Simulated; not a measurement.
# GaIrO4, r2SCAN: a self-consistent calculation at fixed positions

Program: an electronic-structure code (development build), plane waves with its own PAW datasets. The cell is a known structure type with other elements put in, at an estimated volume. It was generated, and needn't be a real material.

## Input

Lengths are in Å, energies in eV and positions fractional. Keys for the starting density, mixing and convergence are left out.

```yaml
crystal:
  lattice:
    - [3.783033, 0.0, 0.0]
    - [0.0, 2.47011, 0.0]
    - [0.180468, 0.0, 3.974107]
  atoms:
    - { symbol: Ga, position: [0.0, 0.0, 0.0] }
    - { symbol: Ir, position: [0.5, 0.5, 0.5] }
    - { symbol: O, position: [0.69, 0.0, 0.33] }
    - { symbol: O, position: [0.31, 0.0, 0.67] }
    - { symbol: O, position: [0.774, 0.5, 0.814] }
    - { symbol: O, position: [0.226, 0.5, 0.186] }
kpoints:
  mp_grid: { grid: [5, 7, 5], shift: [0.0, 0.5, 0.0] }
magnetization:
  spin_polarized: false
scf:
  occupations: { method: fermi_dirac, width: 0.1304 }
  lower_state_search: "off"
hamiltonian:
  pseudopotentials: { kind: paw }
  xc: r2scan
basis:
  ecutwfc: 500
```

## Result

- Free energy: -17985.0220 eV per cell, -2997.5037 eV per atom (its zero depends on the PAW datasets)
- Energy extrapolated to zero smearing: -17984.9865 eV per cell
- Valence electrons: 54
- k-points at the start of the run: 52
- Spin: not polarised

Electrons near each atom are the smooth valence density's integral over a sphere (radii in Å: Ga 1.40, Ir 1.40, O 0.95). The spheres may overlap, only waves up to 11 Å⁻¹ are summed, and the values aren't ionic charges.

| Atom | Electrons |
|---|---|
| Ga 1 | 17.18 |
| Ir 2 | 23.33 |
| O 3 | 7.02 |
| O 4 | 7.02 |
| O 5 | 6.51 |
| O 6 | 6.51 |

Long-wave Fourier components of the smooth valence density, as its integral over the cell times exp(-iG·r), in electrons:

| h k l | d, Å | Re | Im |
|---|---|---|---|
| 0 0 1 | 3.974 | -2.70 | 0.00 |
| 1 0 0 | 3.779 | -3.81 | 0.00 |
| 1 0 1 | 2.803 | 19.1 | 0.00 |
| 1 0 -1 | 2.679 | 20.1 | 0.00 |
| 0 1 0 | 2.470 | 0.04 | 0.00 |
| 0 1 1 | 2.098 | 7.76 | 0.00 |
| 0 1 -1 | 2.098 | 7.76 | 0.00 |
| 1 1 0 | 2.068 | 9.99 | 0.00 |
| 1 -1 0 | 2.068 | 9.99 | 0.00 |
| 0 0 2 | 1.987 | 5.07 | 0.00 |
| 2 0 0 | 1.890 | 2.07 | 0.00 |
| 1 1 1 | 1.853 | 12.2 | 0.00 |
| 1 -1 1 | 1.853 | 12.2 | 0.00 |
| 1 1 -1 | 1.816 | -7.20 | 0.00 |

This state isn't known to be the ground state.
